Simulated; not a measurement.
# Pb2Br2F2, PBEsol: a self-consistent calculation at fixed positions

Program: an electronic-structure code (development build), plane waves with its own PAW datasets. The cell is a slab in vacuum. It was generated, and needn't be a real material.

## Input

Lengths are in Å, energies in eV and positions fractional. Keys for the starting density, mixing and convergence are left out.

```yaml
crystal:
  lattice:
    - [8.700073, 0.0, 0.0]
    - [0.091491, -4.13489, 0.0]
    - [0.0, 0.0, 21.09742547]
  atoms:
    - { symbol: Pb, position: [0.114317, 0.948689, 0.48937766] }
    - { symbol: Pb, position: [0.696256, 0.55391, 0.49825337] }
    - { symbol: Br, position: [0.418771, 0.047261, 0.57612769] }
    - { symbol: Br, position: [0.348336, 0.493548, 0.42387231] }
    - { symbol: F, position: [0.967773, 0.446537, 0.45594334] }
    - { symbol: F, position: [0.800346, 0.059005, 0.52623594] }
kpoints:
  mp_grid: { grid: [2, 4, 1], shift: [0.0, 0.0, 0.0] }
magnetization:
  spin_polarized: false
scf:
  occupations: { method: fermi_dirac }
hamiltonian:
  pseudopotentials: { kind: paw }
  xc: pbesol
basis:
  ecutwfc: 420
```

## Result

- Free energy: -30585.7498 eV per cell, -5097.6250 eV per atom (its zero depends on the PAW datasets)
- Energy extrapolated to zero smearing: -30585.7496 eV per cell
- Valence electrons: 56
- k-points at the start of the run: 6
- Spin: not polarised

Electrons near each atom are the smooth valence density's integral over a sphere (radii in Å: Pb 1.40, Br 1.40, F 0.96). The spheres may overlap, only waves up to 11 Å⁻¹ are summed, and the values aren't ionic charges.

| Atom | Electrons |
|---|---|
| Pb 1 | 11.70 |
| Pb 2 | 11.73 |
| Br 3 | 5.97 |
| Br 4 | 5.98 |
| F 5 | 6.63 |
| F 6 | 6.66 |

Long-wave Fourier components of the smooth valence density, as the integral over the cell of the density times exp(-iG·r), in electrons:

| h k l | d, Å | Re | Im |
|---|---|---|---|
| 0 0 1 | 21.097 | -53.2 | -1.80 |
| 0 0 2 | 10.549 | 45.8 | 3.38 |
| 1 0 0 | 8.698 | 4.72 | 2.97 |
| 1 0 1 | 8.041 | -7.59 | -6.86 |
| 1 0 -1 | 8.041 | -3.44 | -0.88 |
| 0 0 3 | 7.032 | -35.9 | -4.55 |
| 1 0 2 | 6.711 | 11.3 | 11.6 |
| 1 0 -2 | 6.711 | 3.71 | 0.69 |
| 1 0 3 | 5.469 | -14.4 | -15.8 |
| 1 0 -3 | 5.469 | -4.70 | -1.72 |
| 0 0 4 | 5.274 | 25.9 | 5.19 |
| 1 0 4 | 4.510 | 16.0 | 18.2 |
| 1 0 -4 | 4.510 | 5.31 | 2.94 |
| 2 0 0 | 4.349 | -4.66 | -1.07 |

This state isn't known to be the ground state.
